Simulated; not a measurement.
# TiO2, r2SCAN: a self-consistent calculation at fixed positions

Program: an electronic-structure code (development build), plane waves with its own PAW datasets. The cell is a known structure type with other elements put in, at an estimated volume. It was generated, and needn't be a real material.

## Input

Lengths are in Å, energies in eV and positions fractional. Keys for the starting density, mixing and convergence are left out.

```yaml
crystal:
  lattice:
    - [0.0, 2.451959, 2.451959]
    - [2.451959, 0.0, 2.451959]
    - [2.451959, 2.451959, 0.0]
  atoms:
    - { symbol: Ti, position: [0.0, 0.0, 0.0] }
    - { symbol: O, position: [0.25, 0.25, 0.25] }
    - { symbol: O, position: [0.75, 0.75, 0.75] }
kpoints:
  mp_grid: { grid: [6, 6, 6], shift: [0.0, 0.0, 0.0] }
magnetization:
  spin_polarized: false
scf:
  occupations: { method: gaussian, width: 0.1069 }
  lower_state_search: "off"
hamiltonian:
  pseudopotentials: { kind: paw }
  xc: r2scan
basis:
  ecutwfc: 500
```

## Result

- Free energy: -3645.3747 eV per cell, -1215.1249 eV per atom (its zero depends on the PAW datasets)
- Energy extrapolated to zero smearing: -3645.3747 eV per cell
- Valence electrons: 24
- k-points at the start of the run: 16
- Spin: not polarised

Electrons near each atom are the smooth valence density's integral over a sphere (radii in Å: Ti 1.40, O 0.95). The spheres may overlap, only waves up to 11 Å⁻¹ are summed, and the values aren't ionic charges.

| Atom | Electrons |
|---|---|
| Ti 1 | 11.12 |
| O 2 | 5.75 |
| O 3 | 5.75 |

Long-wave Fourier components of the smooth valence density, as its integral over the cell times exp(-iG·r), in electrons:

| h k l | d, Å | Re | Im |
|---|---|---|---|
| 0 0 1 | 2.831 | 6.79 | 0.00 |
| 0 1 0 | 2.831 | 6.79 | 0.00 |
| 1 0 0 | 2.831 | 6.79 | 0.00 |
| 1 1 1 | 2.831 | 6.79 | 0.00 |
| 0 1 1 | 2.452 | -1.80 | 0.00 |
| 1 0 1 | 2.452 | -1.80 | 0.00 |
| 1 1 0 | 2.452 | -1.80 | 0.00 |
| 1 2 1 | 1.734 | 8.73 | 0.00 |
| 2 1 1 | 1.734 | 8.73 | 0.00 |
| 0 1 -1 | 1.734 | 8.73 | 0.00 |
| 1 0 -1 | 1.734 | 8.73 | 0.00 |
| 1 1 2 | 1.734 | 8.73 | 0.00 |
| 1 -1 0 | 1.734 | 8.73 | 0.00 |
| 0 1 2 | 1.479 | 2.83 | 0.00 |

This state isn't known to be the ground state.
